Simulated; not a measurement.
# Si2O4, r2SCAN: a self-consistent calculation at fixed positions

Program: an electronic-structure code (development build), plane waves with its own PAW datasets. The cell is a slab in vacuum. It was generated, and needn't be a real material.

## Input

Lengths are in Å, energies in eV and positions fractional. Keys for the starting density, mixing and convergence are left out.

```yaml
crystal:
  lattice:
    - [4.262428, 0.0, 0.0]
    - [-0.123978, -4.191729, 0.0]
    - [0.0, 0.0, 15.190899]
  atoms:
    - { symbol: Si, position: [0.004712, 0.993, 0.043024] }
    - { symbol: Si, position: [0.511925, 0.449705, 0.138489] }
    - { symbol: O, position: [0.340545, 0.328921, 0.033541] }
    - { symbol: O, position: [0.775982, 0.213904, 0.138425] }
    - { symbol: O, position: [0.676203, 0.677248, 0.046086] }
    - { symbol: O, position: [0.174752, 0.765033, 0.134519] }
kpoints:
  mp_grid: { grid: [4, 4, 1], shift: [0.5, 0.5, 0.0] }
magnetization:
  spin_polarized: false
scf:
  occupations: { method: fermi_dirac }
  lower_state_search: "off"
hamiltonian:
  pseudopotentials: { kind: paw }
  xc: r2scan
basis:
  ecutwfc: 500
```

## Result

- Free energy: -3547.2130 eV per cell, -591.2022 eV per atom (its zero depends on the PAW datasets)
- Energy extrapolated to zero smearing: -3547.1908 eV per cell
- Valence electrons: 32
- k-points at the start of the run: 8
- Spin: not polarised

Electrons near each atom are the smooth valence density's integral over a sphere (radii in Å: Si 1.40, O 0.95). The spheres may overlap, only waves up to 11 Å⁻¹ are summed, and the values aren't ionic charges.

| Atom | Electrons |
|---|---|
| Si 1 | 3.59 |
| Si 2 | 5.33 |
| O 3 | 5.61 |
| O 4 | 5.87 |
| O 5 | 5.66 |
| O 6 | 5.62 |

Long-wave Fourier components of the smooth valence density, as its integral over the cell times exp(-iG·r), in electrons:

| h k l | d, Å | Re | Im |
|---|---|---|---|
| 0 0 1 | 15.191 | 25.4 | -15.8 |
| 0 0 2 | 7.595 | 10.6 | -21.7 |
| 0 0 3 | 5.064 | -1.71 | -16.2 |
| 1 0 0 | 4.261 | -1.90 | 0.91 |
| 0 1 0 | 4.192 | -3.01 | -0.24 |
| 1 0 1 | 4.102 | -1.41 | -0.07 |
| 1 0 -1 | 4.102 | -3.42 | 1.00 |
| 0 1 1 | 4.041 | -3.00 | 0.38 |
| 0 1 -1 | 4.041 | -3.07 | -0.57 |
| 0 0 4 | 3.798 | -5.13 | -6.37 |
| 1 0 2 | 3.716 | -2.24 | -0.68 |
| 1 0 -2 | 3.716 | -4.88 | -0.30 |
| 0 1 2 | 3.670 | -2.67 | 1.14 |
| 0 1 -2 | 3.670 | -3.49 | -1.00 |

This state isn't known to be the ground state.
